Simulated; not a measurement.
# Br4Mo2, revPBE: a self-consistent calculation at fixed positions

Program: an electronic-structure code (development build), plane waves with its own PAW datasets. The cell is a known structure type with other elements put in, at an estimated volume. It was generated, and needn't be a real material.

## Input

Lengths are in Å, energies in eV and positions fractional. Keys for the starting density, mixing and convergence are left out.

```yaml
crystal:
  lattice:
    - [6.302386, 0.0, 0.0]
    - [0.0, 6.57711, 0.0]
    - [0.0, 0.0, 4.156282]
  atoms:
    - { symbol: Br, position: [0.275, 0.325, 0.0] }
    - { symbol: Br, position: [0.725, 0.675, 0.0] }
    - { symbol: Br, position: [0.775, 0.175, 0.5] }
    - { symbol: Br, position: [0.225, 0.825, 0.5] }
    - { symbol: Mo, position: [0.0, 0.0, 0.0], spin: 2, spin_axis: [0.71478, 0.07345, 0.69548] }
    - { symbol: Mo, position: [0.5, 0.5, 0.5], spin: 2, spin_axis: [-0.5229, 0.68661, 0.50512] }
kpoints:
  mp_grid: { grid: [3, 3, 4], shift: [0.5, 0.5, 0.5] }
magnetization:
  noncollinear: true
  spin_orbit: false
scf:
  occupations: { method: fermi_dirac, width: 0.0547 }
hamiltonian:
  pseudopotentials: { kind: paw }
  xc: revpbe
basis:
  ecutwfc: 420
```

## Result

- Free energy: -21072.2905 eV per cell, -3512.0484 eV per atom (its zero depends on the PAW datasets)
- Energy extrapolated to zero smearing: -21072.2682 eV per cell
- Valence electrons: 56
- k-points at the start of the run: 8
- Spin: spinor wavefunctions
- Total spin moment of the cell: about (0.8, 3.0, 4.7) μB

Electrons near each atom are the smooth valence density's integral over a sphere (radii in Å: Br 1.40, Mo 1.40). The spheres may overlap, only waves up to 11 Å⁻¹ are summed, and the values aren't ionic charges. The spin moments are the program's own, under a smooth weight round each atom that overlaps its neighbours', so an atom can show some of a neighbour's spin and they needn't add up to the total.

| Atom | Electrons | Spin moment (x, y, z), μB |
|---|---|---|
| Br 1 | 6.12 | 0.00, 0.03, 0.04 |
| Br 2 | 6.12 | 0.00, 0.03, 0.04 |
| Br 3 | 6.12 | 0.01, 0.02, 0.04 |
| Br 4 | 6.12 | 0.01, 0.02, 0.04 |
| Mo 5 | 12.26 | 1.66, 0.28, 1.76 |
| Mo 6 | 12.26 | -1.16, 1.68, 1.33 |

Long-wave Fourier components of the smooth valence density, as its integral over the cell times exp(-iG·r), in electrons:

| h k l | d, Å | Re | Im |
|---|---|---|---|
| 1 1 0 | 4.551 | 22.1 | 0.00 |
| 1 -1 0 | 4.551 | 22.1 | 0.00 |
| 0 1 1 | 3.514 | 11.1 | 0.00 |
| 0 1 -1 | 3.514 | 11.1 | 0.00 |
| 1 0 1 | 3.470 | 15.3 | 0.00 |
| 1 0 -1 | 3.470 | 15.3 | 0.00 |
| 0 2 0 | 3.289 | 9.06 | 0.00 |
| 2 0 0 | 3.151 | 4.49 | 0.00 |
| 1 1 1 | 3.069 | -10.5 | 0.00 |
| 1 1 -1 | 3.069 | -10.5 | 0.00 |
| 1 -1 1 | 3.069 | 10.5 | 0.00 |
| 1 -1 -1 | 3.069 | 10.5 | 0.00 |
| 1 2 0 | 2.916 | 8.54 | 0.00 |
| 1 -2 0 | 2.916 | -8.54 | 0.00 |

This state isn't known to be the ground state.
